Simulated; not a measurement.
# Pb4Cr2O10, PBEsol +U: a self-consistent calculation at fixed positions

Program: an electronic-structure code (development build), plane waves with its own PAW datasets. The cell is strained, with displaced atoms. It was generated, and needn't be a real material.

## Input

Lengths are in Å, energies in eV and positions fractional. Keys for the starting density, mixing and convergence are left out.

```yaml
crystal:
  lattice:
    - [0.044898, 5.74316, 0.11365]
    - [6.999523, -2.816195, -0.10942]
    - [3.098876, -0.105245, -6.480488]
  atoms:
    - { symbol: Pb, position: [0.435412, 0.95177, 0.756412] }
    - { symbol: Pb, position: [0.516335, 0.031772, 0.238449] }
    - { symbol: Pb, position: [0.863715, 0.729043, 0.621178] }
    - { symbol: Pb, position: [0.139394, 0.304736, 0.416348] }
    - { symbol: Cr, position: [0.197657, 0.363273, 0.80945] }
    - { symbol: Cr, position: [0.850989, 0.681499, 0.132491] }
    - { symbol: O, position: [0.10321, 0.177508, 0.112704] }
    - { symbol: O, position: [0.898078, 0.838273, 0.895886] }
    - { symbol: O, position: [0.304068, 0.599488, 0.809459] }
    - { symbol: O, position: [0.691292, 0.411715, 0.173579] }
    - { symbol: O, position: [0.380749, 0.293972, 0.732035] }
    - { symbol: O, position: [0.078434, 0.704452, 0.304872] }
    - { symbol: O, position: [0.598348, 0.704953, 0.274684] }
    - { symbol: O, position: [0.946716, 0.311134, 0.721167] }
    - { symbol: O, position: [0.747609, 0.008206, 0.478435] }
    - { symbol: O, position: [0.299583, 0.004114, 0.482945] }
kpoints:
  mp_grid: { grid: [4, 3, 3], shift: [0.5, 0.5, 0.5] }
magnetization:
  spin_polarized: true
scf:
  occupations: { method: cold, width: 0.0285 }
hamiltonian:
  pseudopotentials: { kind: paw }
  xc: pbesol
  hubbard:
    projectors: all-electron-ortho-atomic
    sites: [{ species: Cr, l: d, u_eff: 1.72 }]
basis:
  ecutwfc: 420
```

## Result

- Free energy: -59316.9280 eV per cell, -3707.3080 eV per atom (its zero depends on the PAW datasets)
- Energy extrapolated to zero smearing: -59316.9280 eV per cell
- Valence electrons: 144
- k-points at the start of the run: 18
- Spin: collinear, with every site's spin moment under 0.01 μB

Electrons near each atom are the smooth valence density's integral over a sphere (radii in Å: Pb 1.40, Cr 1.40, O 0.95). The spheres may overlap, only waves up to 11 Å⁻¹ are summed, and the values aren't ionic charges.

| Atom | Electrons |
|---|---|
| Pb 1 | 12.05 |
| Pb 2 | 12.06 |
| Pb 3 | 11.85 |
| Pb 4 | 11.78 |
| Cr 5 | 16.98 |
| Cr 6 | 15.50 |
| O 7 | 5.42 |
| O 8 | 5.77 |
| O 9 | 5.68 |
| O 10 | 5.51 |
| O 11 | 5.81 |
| O 12 | 5.53 |
| O 13 | 5.46 |
| O 14 | 5.79 |
| O 15 | 5.63 |
| O 16 | 5.71 |

Long-wave Fourier components of the smooth valence density, as its integral over the cell times exp(-iG·r), in electrons:

| h k l | d, Å | Re | Im |
|---|---|---|---|
| 0 0 1 | 6.453 | -6.63 | 3.29 |
| 0 1 0 | 6.310 | 4.62 | 3.37 |
| 0 1 1 | 6.021 | -3.33 | -0.66 |
| 1 0 0 | 5.287 | 8.65 | -6.16 |
| 1 -1 0 | 5.163 | 9.71 | 0.31 |
| 1 -1 -1 | 4.537 | 18.9 | -8.58 |
| 1 0 1 | 4.421 | 19.6 | 5.52 |
| 1 0 -1 | 3.824 | -19.1 | 2.34 |
| 0 1 -1 | 3.762 | -16.5 | 7.68 |
| 1 -1 1 | 3.665 | -9.30 | -1.82 |
| 0 1 2 | 3.579 | 18.6 | 0.99 |
| 1 1 1 | 3.578 | -4.13 | -0.87 |
| 1 -2 -1 | 3.558 | -5.05 | 2.41 |
| 0 2 1 | 3.505 | -28.1 | -3.04 |

This state isn't known to be the ground state.
